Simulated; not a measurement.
# Br2O4Nb2, PBE: a self-consistent calculation at fixed positions

Program: an electronic-structure code (development build), plane waves with its own PAW datasets. The cell is a known structure type with other elements put in, then strained and with its atoms displaced. It was generated, and needn't be a real material.

## Input

Lengths are in Å, energies in eV and positions fractional. Keys for the starting density, mixing and convergence are left out.

```yaml
crystal:
  lattice:
    - [3.985718, 0.109535, 0.005041]
    - [1.723423, -10.042277, -0.025845]
    - [-0.004886, -0.011178, -3.877475]
  atoms:
    - { symbol: Br, position: [0.170887, 0.618697, 0.73701] }
    - { symbol: Br, position: [0.821011, 0.367735, 0.224466] }
    - { symbol: O, position: [0.006271, 0.937012, 0.719769] }
    - { symbol: O, position: [0.986905, 0.071665, 0.226525] }
    - { symbol: Nb, position: [0.923177, 0.146525, 0.763019] }
    - { symbol: Nb, position: [0.070036, 0.841793, 0.236868] }
    - { symbol: O, position: [0.450693, 0.146215, 0.766496] }
    - { symbol: O, position: [0.580261, 0.838547, 0.238811] }
kpoints:
  mp_grid: { grid: [5, 2, 5], shift: [0.0, 0.5, 0.0] }
magnetization:
  spin_polarized: false
scf:
  occupations: { method: methfessel_paxton, width: 0.1953 }
  lower_state_search: "off"
hamiltonian:
  pseudopotentials: { kind: paw }
  xc: pbe
basis:
  ecutwfc: 420
```

## Result

- Free energy: -16946.3553 eV per cell, -2118.2944 eV per atom (its zero depends on the PAW datasets)
- Energy extrapolated to zero smearing: -16946.3558 eV per cell
- Valence electrons: 64
- k-points at the start of the run: 25
- Spin: not polarised

Electrons near each atom are the smooth valence density's integral over a sphere (radii in Å: Br 1.40, O 0.95, Nb 1.40). The spheres may overlap, only waves up to 11 Å⁻¹ are summed, and the values aren't ionic charges.

| Atom | Electrons |
|---|---|
| Br 1 | 5.96 |
| Br 2 | 6.00 |
| O 3 | 5.66 |
| O 4 | 5.68 |
| Nb 5 | 11.52 |
| Nb 6 | 11.18 |
| O 7 | 5.69 |
| O 8 | 5.66 |

Long-wave Fourier components of the smooth valence density, as its integral over the cell times exp(-iG·r), in electrons:

| h k l | d, Å | Re | Im |
|---|---|---|---|
| 0 1 0 | 10.086 | 22.0 | 0.10 |
| 0 2 0 | 5.043 | -3.19 | -1.27 |
| 1 0 0 | 3.947 | 19.4 | 1.63 |
| 0 0 1 | 3.877 | 2.37 | -0.01 |
| 1 1 0 | 3.866 | 17.7 | 1.41 |
| 0 1 1 | 3.626 | 12.2 | -0.76 |
| 0 1 -1 | 3.612 | -10.5 | -2.17 |
| 1 -1 0 | 3.510 | 2.11 | 0.77 |
| 0 3 0 | 3.362 | -15.4 | -2.52 |
| 1 2 0 | 3.347 | 2.03 | -0.71 |
| 0 2 1 | 3.082 | 19.4 | 1.94 |
| 0 2 -1 | 3.066 | -21.0 | -3.21 |
| 1 -2 0 | 2.914 | 6.89 | -0.60 |
| 1 0 -1 | 2.771 | -2.56 | 1.01 |

This state isn't known to be the ground state.
